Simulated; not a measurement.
# Rb2Au2Se2, PBE: a self-consistent calculation at fixed positions

Program: an electronic-structure code (development build), plane waves with its own PAW datasets. The cell is a known structure type with other elements put in, then strained and with its atoms displaced. It was generated, and needn't be a real material.

## Input

Lengths are in Å, energies in eV and positions fractional. Keys for the starting density, mixing and convergence are left out.

```yaml
crystal:
  lattice:
    - [3.339542, 4.06437, -0.10596]
    - [3.358764, -4.080089, 0.014342]
    - [0.091025, 0.097736, -6.670475]
  atoms:
    - { symbol: Rb, position: [0.383158, 0.635883, 0.751631] }
    - { symbol: Rb, position: [0.603922, 0.382475, 0.243206] }
    - { symbol: Au, position: [0.009735, 0.007846, 0.009049] }
    - { symbol: Au, position: [0.021145, 0.001097, 0.502626] }
    - { symbol: Se, position: [0.814168, 0.196826, 0.751568] }
    - { symbol: Se, position: [0.207795, 0.797514, 0.242511] }
kpoints:
  mp_grid: { grid: [4, 4, 3], shift: [0.5, 0.5, 0.5] }
magnetization:
  spin_polarized: false
scf:
  occupations: { method: fermi_dirac }
  lower_state_search: "off"
hamiltonian:
  pseudopotentials: { kind: paw }
  xc: pbe
basis:
  ecutwfc: 420
```

## Result

- Free energy: -43775.4252 eV per cell, -7295.9042 eV per atom (its zero depends on the PAW datasets)
- Energy extrapolated to zero smearing: -43775.4252 eV per cell
- Valence electrons: 88
- k-points at the start of the run: 24
- Spin: not polarised

Electrons near each atom are the smooth valence density's integral over a sphere (radii in Å: Rb 1.40, Au 1.40, Se 1.40). The spheres may overlap, only waves up to 11 Å⁻¹ are summed, and the values aren't ionic charges.

| Atom | Electrons |
|---|---|
| Rb 1 | 7.47 |
| Rb 2 | 7.47 |
| Au 3 | 18.03 |
| Au 4 | 18.06 |
| Se 5 | 15.36 |
| Se 6 | 15.39 |

Long-wave Fourier components of the smooth valence density, as the integral over the cell of the density times exp(-iG·r), in electrons:

| h k l | d, Å | Re | Im |
|---|---|---|---|
| 0 0 1 | 6.666 | 1.22 | -0.66 |
| 0 1 0 | 5.185 | 31.5 | -0.21 |
| 1 0 0 | 5.158 | 30.8 | -4.14 |
| 1 0 1 | 4.161 | -17.0 | 2.09 |
| 0 1 1 | 4.098 | 16.2 | 0.05 |
| 0 1 -1 | 4.088 | -16.3 | -0.60 |
| 1 -1 0 | 4.071 | 9.21 | -0.12 |
| 1 0 -1 | 4.003 | 16.9 | -0.70 |
| 1 -1 1 | 3.521 | -24.7 | 0.87 |
| 1 -1 -1 | 3.430 | 23.3 | 1.37 |
| 1 1 0 | 3.348 | 57.7 | -4.53 |
| 0 0 2 | 3.333 | -7.37 | -3.06 |
| 1 1 1 | 3.026 | 2.07 | -0.17 |
| 1 1 -1 | 2.960 | -0.31 | 0.81 |

This state isn't known to be the ground state.
